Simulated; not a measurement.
# Ag2Li4Pb2Pd2Ca2In2, r2SCAN: a self-consistent calculation at fixed positions

Program: an electronic-structure code (development build), plane waves with its own PAW datasets. The cell is a stack of two films. It was generated, and needn't be a real material.

## Input

Lengths are in Å, energies in eV and positions fractional. Keys for the starting density, mixing and convergence are left out.

```yaml
crystal:
  lattice:
    - [4.72737, -0.045991, -0.010154]
    - [2.403513, -3.883317, -0.070545]
    - [-0.036127, 0.268963, 15.868965]
  atoms:
    - { symbol: Ag, position: [0.229821, 0.321983, 0.158881] }
    - { symbol: Ag, position: [0.541794, 0.692952, 0.410124] }
    - { symbol: Li, position: [0.55016, 0.691109, 0.036279] }
    - { symbol: Li, position: [0.879688, 0.029818, 0.282611] }
    - { symbol: Pb, position: [0.566682, 0.69222, 0.216564] }
    - { symbol: Pb, position: [0.875977, 0.02575, 0.474726] }
    - { symbol: Li, position: [0.878783, 0.001612, 0.091261] }
    - { symbol: Li, position: [0.21125, 0.361684, 0.347623] }
    - { symbol: Pd, position: [0.634178, 0.850237, 0.694583] }
    - { symbol: Pd, position: [0.978982, 0.181539, 0.914485] }
    - { symbol: Ca, position: [0.261812, 0.552755, 0.57968] }
    - { symbol: Ca, position: [0.302466, 0.489078, 0.812905] }
    - { symbol: In, position: [0.598022, 0.856886, 0.918152] }
    - { symbol: In, position: [0.932732, 0.207838, 0.69717] }
kpoints:
  mp_grid: { grid: [5, 5, 2], shift: [0.5, 0.5, 0.5] }
magnetization:
  spin_polarized: false
scf:
  occupations: { method: fermi_dirac }
  lower_state_search: "off"
hamiltonian:
  pseudopotentials: { kind: paw }
  xc: r2scan
basis:
  ecutwfc: 500
```

## Result

- Free energy: -68711.4829 eV per cell, -4907.9631 eV per atom (its zero depends on the PAW datasets)
- Energy extrapolated to zero smearing: -68711.3899 eV per cell
- Valence electrons: 160
- k-points at the start of the run: 25
- Spin: not polarised

Electrons near each atom are the smooth valence density's integral over a sphere (radii in Å: Ag 1.40, Li 1.40, Pb 1.40, Pd 1.40, Ca 1.40, In 1.40). The spheres may overlap, only waves up to 11 Å⁻¹ are summed, and the values aren't ionic charges.

| Atom | Electrons |
|---|---|
| Ag 1 | 18.14 |
| Ag 2 | 18.12 |
| Li 3 | 3.03 |
| Li 4 | 2.65 |
| Pb 5 | 12.20 |
| Pb 6 | 12.24 |
| Li 7 | 2.57 |
| Li 8 | 2.59 |
| Pd 9 | 17.40 |
| Pd 10 | 17.39 |
| Ca 11 | 8.58 |
| Ca 12 | 8.49 |
| In 13 | 11.73 |
| In 14 | 11.66 |

Long-wave Fourier components of the smooth valence density, as its integral over the cell times exp(-iG·r), in electrons:

| h k l | d, Å | Re | Im |
|---|---|---|---|
| 0 0 1 | 15.862 | -1.96 | 8.89 |
| 0 0 2 | 7.931 | -8.72 | 4.33 |
| 0 0 3 | 5.287 | -11.4 | 0.04 |
| 1 1 0 | 4.067 | -8.90 | -23.0 |
| 1 0 0 | 3.995 | -10.2 | 9.44 |
| 0 0 4 | 3.966 | -15.6 | 59.1 |
| 1 1 -1 | 3.960 | -10.8 | -10.8 |
| 1 1 1 | 3.920 | -18.6 | -2.37 |
| 1 0 1 | 3.887 | -3.82 | 2.15 |
| 1 0 -1 | 3.861 | 21.0 | -20.8 |
| 0 1 0 | 3.858 | 5.26 | 6.42 |
| 0 1 -1 | 3.778 | -1.65 | -34.4 |
| 0 1 1 | 3.720 | 4.99 | -5.69 |
| 1 1 -2 | 3.650 | -0.06 | -15.6 |

This state isn't known to be the ground state.
